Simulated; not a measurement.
# Sr2Sn4Ag4, PBE: a self-consistent calculation at fixed positions

Program: an electronic-structure code (development build), plane waves with its own PAW datasets. The cell is strained, with displaced atoms. It was generated, and needn't be a real material.

## Input

Lengths are in Å, energies in eV and positions fractional. Keys for the starting density, mixing and convergence are left out.

```yaml
crystal:
  lattice:
    - [-2.586178, 2.299245, 5.761162]
    - [4.754516, -0.205173, -0.084668]
    - [-0.410346, 9.21322, -0.169834]
  atoms:
    - { symbol: Sr, position: [0.01901, 0.005132, 0.996531] }
    - { symbol: Sr, position: [0.000963, 0.99061, 0.497649] }
    - { symbol: Sn, position: [0.749049, 0.359236, 0.313954] }
    - { symbol: Sn, position: [0.756088, 0.387887, 0.814092] }
    - { symbol: Sn, position: [0.23875, 0.609761, 0.183967] }
    - { symbol: Sn, position: [0.232784, 0.619637, 0.699149] }
    - { symbol: Ag, position: [0.497322, 0.274192, 0.635859] }
    - { symbol: Ag, position: [0.487597, 0.24351, 0.131202] }
    - { symbol: Ag, position: [0.497666, 0.76975, 0.872709] }
    - { symbol: Ag, position: [0.505583, 0.753951, 0.371907] }
kpoints:
  mp_grid: { grid: [3, 4, 2], shift: [0.0, 0.0, 0.5] }
magnetization:
  spin_polarized: false
scf:
  occupations: { method: cold, width: 0.2253 }
  lower_state_search: "off"
hamiltonian:
  pseudopotentials: { kind: paw }
  xc: pbe
basis:
  ecutwfc: 420
```

## Result

- Free energy: -61550.5750 eV per cell, -6155.0575 eV per atom (its zero depends on the PAW datasets)
- Energy extrapolated to zero smearing: -61550.5812 eV per cell
- Valence electrons: 152
- k-points at the start of the run: 12
- Spin: not polarised

Electrons near each atom are the smooth valence density's integral over a sphere (radii in Å: Sr 1.40, Sn 1.40, Ag 1.40). The spheres may overlap, only waves up to 11 Å⁻¹ are summed, and the values aren't ionic charges.

| Atom | Electrons |
|---|---|
| Sr 1 | 8.02 |
| Sr 2 | 8.00 |
| Sn 3 | 12.36 |
| Sn 4 | 12.38 |
| Sn 5 | 12.36 |
| Sn 6 | 12.38 |
| Ag 7 | 18.12 |
| Ag 8 | 18.13 |
| Ag 9 | 18.15 |
| Ag 10 | 18.10 |

Long-wave Fourier components of the smooth valence density, as its integral over the cell times exp(-iG·r), in electrons:

| h k l | d, Å | Re | Im |
|---|---|---|---|
| 0 0 1 | 8.646 | 1.62 | 0.79 |
| 1 0 1 | 5.777 | -0.05 | -2.55 |
| 1 0 0 | 5.755 | -49.4 | -2.13 |
| 1 -1 0 | 4.442 | -16.4 | -0.91 |
| 0 0 2 | 4.323 | -21.5 | 1.77 |
| 0 1 0 | 4.323 | -16.9 | -0.82 |
| 1 -1 1 | 4.308 | -1.23 | -0.26 |
| 1 0 2 | 4.208 | -15.1 | -0.51 |
| 1 0 -1 | 4.182 | -0.49 | -3.39 |
| 0 1 1 | 3.970 | 0.10 | -2.20 |
| 0 1 -1 | 3.771 | 3.05 | 1.95 |
| 1 -1 -1 | 3.671 | -4.31 | -0.07 |
| 1 -1 2 | 3.453 | -8.07 | -4.31 |
| 2 -1 1 | 3.197 | 1.64 | 1.35 |

This state isn't known to be the ground state.
